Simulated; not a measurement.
# HSnGaCa, a composed functional: a self-consistent calculation at fixed positions

Program: an electronic-structure code (development build), plane waves with its own PAW datasets. The cell is strained, with displaced atoms. It was generated, and needn't be a real material.

## Input

Lengths are in Å, energies in eV and positions fractional. Keys for the starting density, mixing and convergence are left out.

```yaml
crystal:
  lattice:
    - [2.209177, 3.893316, 0.038891]
    - [-2.1185, 3.840964, 0.003154]
    - [0.040486, 0.0275, 5.209397]
  atoms:
    - { symbol: H, position: [0.660359, 0.668912, 0.967882] }
    - { symbol: Sn, position: [0.404235, 0.275196, 0.461202] }
    - { symbol: Ga, position: [0.647, 0.672248, 0.622419] }
    - { symbol: Ca, position: [0.979535, 0.031439, 0.008356] }
kpoints:
  mp_grid: { grid: [3, 3, 2], shift: [0, 0, 0] }
magnetization:
  spin_polarized: false
scf:
  occupations: { method: cold, width: 0.0437 }
hamiltonian:
  pseudopotentials: { kind: paw }
  xc:
    exchange: hjs_pbesol
    correlation: pbesol
    exx: { coeff: 0.333, omega: 0.197 }
basis:
  ecutwfc: 420
```

## Result

The hybrid ran on the mesh above. Its free energy and density were then corrected to a 5×5×4 mesh, by adding the change that a PBEsol run showed between the two meshes.

- Free energy: -11561.9492 eV per cell, -2890.4873 eV per atom (its zero depends on the PAW datasets)
- Valence electrons: 38
- k-points at the start of the run: 10
- Spin: not polarised

Electrons near each atom are the smooth valence density's integral over a sphere (radii in Å: H 0.66, Sn 1.40, Ga 1.40, Ca 1.40). The spheres may overlap, only waves up to 11 Å⁻¹ are summed, and the values aren't ionic charges.

| Atom | Electrons |
|---|---|
| H 1 | 0.63 |
| Sn 2 | 12.41 |
| Ga 3 | 12.17 |
| Ca 4 | 8.31 |

Long-wave Fourier components of the smooth valence density, as its integral over the cell times exp(-iG·r), in electrons:

| h k l | d, Å | Re | Im |
|---|---|---|---|
| 0 0 1 | 5.209 | -10.6 | 4.85 |
| 1 1 0 | 3.866 | -2.39 | -1.51 |
| 1 0 0 | 3.814 | -8.19 | 4.12 |
| 0 1 0 | 3.738 | -0.36 | -1.27 |
| 1 1 1 | 3.120 | 19.5 | -4.56 |
| 1 0 1 | 3.106 | 9.62 | -1.89 |
| 1 1 -1 | 3.089 | 3.79 | -0.16 |
| 1 0 -1 | 3.050 | 22.0 | 3.13 |
| 0 1 -1 | 3.049 | 17.3 | 4.62 |
| 0 1 1 | 3.025 | 1.66 | -1.43 |
| 0 0 2 | 2.604 | 12.0 | -5.36 |
| 2 1 0 | 2.238 | 17.2 | -1.14 |
| 1 2 0 | 2.192 | 17.4 | 0.96 |
| 1 1 2 | 2.171 | -7.44 | 5.06 |

This state isn't known to be the ground state.
